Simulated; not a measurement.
# Ag3BO3, r2SCAN: a self-consistent calculation at fixed positions

Program: an electronic-structure code (development build), plane waves with its own PAW datasets. The cell is a known structure type with other elements put in, at an estimated volume, with no exact symmetry. It was generated, and needn't be a real material.

## Input

Lengths are in Å, energies in eV and positions fractional. Keys for the starting density, mixing and convergence are left out.

```yaml
crystal:
  lattice:
    - [4.8886556, 2.79932602, 1.12183282]
    - [-4.89907184, 2.81926212, 1.11704045]
    - [0.01205729, -5.61532103, 1.11117402]
  atoms:
    - { symbol: Ag, position: [0.491864, 0.504159, 0.993484] }
    - { symbol: Ag, position: [9.4e-05, 0.500992, 0.499994] }
    - { symbol: Ag, position: [0.517142, 0.010796, 0.5171] }
    - { symbol: B, position: [0.007005, 0.009077, 0.006961] }
    - { symbol: O, position: [0.863931, 0.13274, 4.2e-05] }
    - { symbol: O, position: [0.00239, 0.855788, 0.134027] }
    - { symbol: O, position: [0.128966, 0.995494, 0.858078] }
kpoints:
  mp_grid: { grid: [6, 6, 6], shift: [0.5, 0.5, 0.0] }
magnetization:
  spin_polarized: false
scf:
  occupations: { method: fermi_dirac }
  lower_state_search: "off"
hamiltonian:
  pseudopotentials: { kind: paw }
  xc: r2scan
basis:
  ecutwfc: 500
```

## Result

- Free energy: -24672.8484 eV per cell, -3524.6926 eV per atom (its zero depends on the PAW datasets)
- Energy extrapolated to zero smearing: -24672.8414 eV per cell
- Valence electrons: 78
- k-points at the start of the run: 108
- Spin: not polarised

Electrons near each atom are the smooth valence density's integral over a sphere (radii in Å: Ag 1.40, B 1.15, O 0.95). The spheres may overlap, only waves up to 11 Å⁻¹ are summed, and the values aren't ionic charges.

| Atom | Electrons |
|---|---|
| Ag 1 | 18.04 |
| Ag 2 | 18.06 |
| Ag 3 | 18.08 |
| B 4 | 5.96 |
| O 5 | 5.96 |
| O 6 | 5.88 |
| O 7 | 5.93 |

Long-wave Fourier components of the smooth valence density, as its integral over the cell times exp(-iG·r), in electrons:

| h k l | d, Å | Re | Im |
|---|---|---|---|
| 1 -1 0 | 4.894 | -7.75 | -1.14 |
| 0 1 -1 | 4.880 | -7.73 | -2.45 |
| 1 0 -1 | 4.863 | -7.46 | 2.51 |
| 1 0 0 | 3.116 | -0.81 | 0.74 |
| 0 1 0 | 3.116 | -1.19 | -0.17 |
| 0 0 1 | 3.111 | -1.07 | 2.02 |
| 1 -2 1 | 2.826 | -14.0 | -2.16 |
| 2 -1 -1 | 2.816 | -13.8 | -0.92 |
| 1 1 -2 | 2.808 | -14.0 | -1.04 |
| 1 -1 1 | 2.628 | 37.8 | -0.03 |
| 1 1 -1 | 2.624 | 38.1 | -1.03 |
| 1 -1 -1 | 2.623 | 38.0 | 0.99 |
| 2 -2 0 | 2.447 | 27.5 | -7.52 |
| 0 2 -2 | 2.440 | 28.0 | -9.72 |

This state isn't known to be the ground state.
